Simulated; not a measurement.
# I4GaK2, a composed functional: a self-consistent calculation at fixed positions

Program: an electronic-structure code (development build), plane waves with its own PAW datasets. The cell is a slab in vacuum. It was generated, and needn't be a real material.

## Input

Lengths are in Å, energies in eV and positions fractional. Keys for the starting density, mixing and convergence are left out.

```yaml
crystal:
  lattice:
    - [9.223503, 0.0, 0.0]
    - [-0.041342, 8.046119, 0.0]
    - [0.0, 0.0, 20.35223983]
  atoms:
    - { symbol: I, position: [0.998207, 0.257089, 0.57845403] }
    - { symbol: I, position: [0.0063, 0.734893, 0.58235555] }
    - { symbol: I, position: [0.625173, 0.748738, 0.4751534] }
    - { symbol: I, position: [0.661446, 0.207847, 0.47264743] }
    - { symbol: Ga, position: [0.836502, 0.010394, 0.52283569] }
    - { symbol: K, position: [0.958709, 0.499492, 0.41764445] }
    - { symbol: K, position: [0.350488, 0.017736, 0.52293227] }
kpoints:
  mp_grid: { grid: [2, 3, 1], shift: [0.5, 0.0, 0.0] }
magnetization:
  spin_polarized: false
scf:
  occupations: { method: fermi_dirac }
  lower_state_search: "off"
hamiltonian:
  pseudopotentials: { kind: paw }
  xc:
    exchange: { pbe: { weight: 1.0, kappa: 1.052, mu: 0.125 } }
    correlation: { pbe: { weight: 1.0, beta: 0.0805 } }
efield:
  axis: 3
  dipole_correction: true
  amplitude: -0.225
basis:
  ecutwfc: 420
```

## Result

- Free energy: -36443.8737 eV per cell, -5206.2677 eV per atom (its zero depends on the PAW datasets)
- Energy extrapolated to zero smearing: -36443.8314 eV per cell
- Valence electrons: 99
- k-points at the start of the run: 3
- Spin: not polarised

Electrons near each atom are the smooth valence density's integral over a sphere (radii in Å: I 1.40, Ga 1.40, K 1.40). The spheres may overlap, only waves up to 11 Å⁻¹ are summed, and the values aren't ionic charges.

| Atom | Electrons |
|---|---|
| I 1 | 15.08 |
| I 2 | 15.05 |
| I 3 | 15.09 |
| I 4 | 15.17 |
| Ga 5 | 11.82 |
| K 6 | 7.77 |
| K 7 | 7.79 |

Long-wave Fourier components of the smooth valence density, as its integral over the cell times exp(-iG·r), in electrons:

| h k l | d, Å | Re | Im |
|---|---|---|---|
| 0 0 1 | 20.352 | -91.7 | 9.84 |
| 0 0 2 | 10.176 | 72.2 | -16.0 |
| 1 0 0 | 9.223 | 21.5 | 30.8 |
| 1 0 1 | 8.401 | -11.8 | -14.6 |
| 1 0 -1 | 8.401 | -21.4 | -45.1 |
| 0 1 0 | 8.046 | 13.8 | -0.96 |
| 0 1 1 | 7.483 | -14.9 | 5.87 |
| 0 1 -1 | 7.483 | -14.4 | -3.66 |
| 1 0 2 | 6.834 | -5.07 | 0.81 |
| 1 0 -2 | 6.834 | 12.5 | 53.5 |
| 0 0 3 | 6.784 | -46.6 | 16.5 |
| 0 1 2 | 6.311 | 17.0 | -9.96 |
| 0 1 -2 | 6.311 | 16.6 | 7.14 |
| 1 -1 0 | 6.079 | -11.7 | 8.27 |

This state isn't known to be the ground state.
